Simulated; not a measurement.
# La2Pd2K2O6, a composed functional: a self-consistent calculation at fixed positions

Program: an electronic-structure code (development build), plane waves with its own PAW datasets. The cell is strained, with displaced atoms. It was generated, and needn't be a real material.

## Input

Lengths are in Å, energies in eV and positions fractional. Keys for the starting density, mixing and convergence are left out.

```yaml
crystal:
  lattice:
    - [0.027197, 4.013016, 0.05147]
    - [6.645124, -1.960691, -0.001402]
    - [1.965116, -0.078887, -7.168337]
  atoms:
    - { symbol: La, position: [0.65537, 0.308058, 0.950526] }
    - { symbol: La, position: [0.402874, 0.664559, 0.094317] }
    - { symbol: Pd, position: [0.011528, 0.013406, 0.233413] }
    - { symbol: Pd, position: [0.008072, 0.977783, 0.75209] }
    - { symbol: K, position: [0.398277, 0.737972, 0.541822] }
    - { symbol: K, position: [0.647281, 0.29784, 0.438893] }
    - { symbol: O, position: [0.845617, 0.651194, 0.845412] }
    - { symbol: O, position: [0.154389, 0.325749, 0.149332] }
    - { symbol: O, position: [0.472594, 0.016482, 0.795299] }
    - { symbol: O, position: [0.494726, 0.011145, 0.22759] }
    - { symbol: O, position: [0.229422, 0.303101, 0.710765] }
    - { symbol: O, position: [0.84124, 0.703471, 0.318588] }
kpoints:
  mp_grid: { grid: [5, 3, 3], shift: [0.5, 0.5, 0.5] }
magnetization:
  spin_polarized: false
scf:
  occupations: { method: methfessel_paxton, width: 0.0157 }
  lower_state_search: "off"
hamiltonian:
  pseudopotentials: { kind: paw }
  xc: { exchange: { rpw86: 0.32, slater: 0.68 }, correlation: pbe }
basis:
  ecutwfc: 420
```

## Result

- Free energy: -32284.4447 eV per cell, -2690.3704 eV per atom (its zero depends on the PAW datasets)
- Energy extrapolated to zero smearing: -32284.4447 eV per cell
- Valence electrons: 112
- k-points at the start of the run: 23
- Spin: not polarised

Electrons near each atom are the smooth valence density's integral over a sphere (radii in Å: La 1.40, Pd 1.40, K 1.40, O 0.95). The spheres may overlap, only waves up to 11 Å⁻¹ are summed, and the values aren't ionic charges.

| Atom | Electrons |
|---|---|
| La 1 | 8.36 |
| La 2 | 8.26 |
| Pd 3 | 17.70 |
| Pd 4 | 17.56 |
| K 5 | 7.93 |
| K 6 | 7.91 |
| O 7 | 5.59 |
| O 8 | 5.68 |
| O 9 | 5.63 |
| O 10 | 5.66 |
| O 11 | 5.50 |
| O 12 | 5.58 |

Long-wave Fourier components of the smooth valence density, as its integral over the cell times exp(-iG·r), in electrons:

| h k l | d, Å | Re | Im |
|---|---|---|---|
| 0 0 1 | 7.174 | 8.05 | -2.63 |
| 0 1 0 | 6.427 | 23.8 | -0.81 |
| 0 1 1 | 5.563 | -1.01 | -2.79 |
| 0 1 -1 | 4.265 | -0.85 | -3.80 |
| 1 0 0 | 3.852 | 9.70 | -0.71 |
| 1 -1 0 | 3.808 | 18.3 | -4.99 |
| 0 0 2 | 3.587 | -29.8 | -0.46 |
| 0 1 2 | 3.552 | -34.2 | -1.82 |
| 1 -1 -1 | 3.515 | -3.83 | -0.47 |
| 1 0 1 | 3.472 | 4.81 | -0.18 |
| 1 0 -1 | 3.320 | 0.94 | -0.43 |
| 0 2 1 | 3.268 | 2.25 | -1.88 |
| 1 -1 1 | 3.230 | 8.06 | 1.17 |
| 0 2 0 | 3.214 | 5.75 | 0.72 |

This state isn't known to be the ground state.
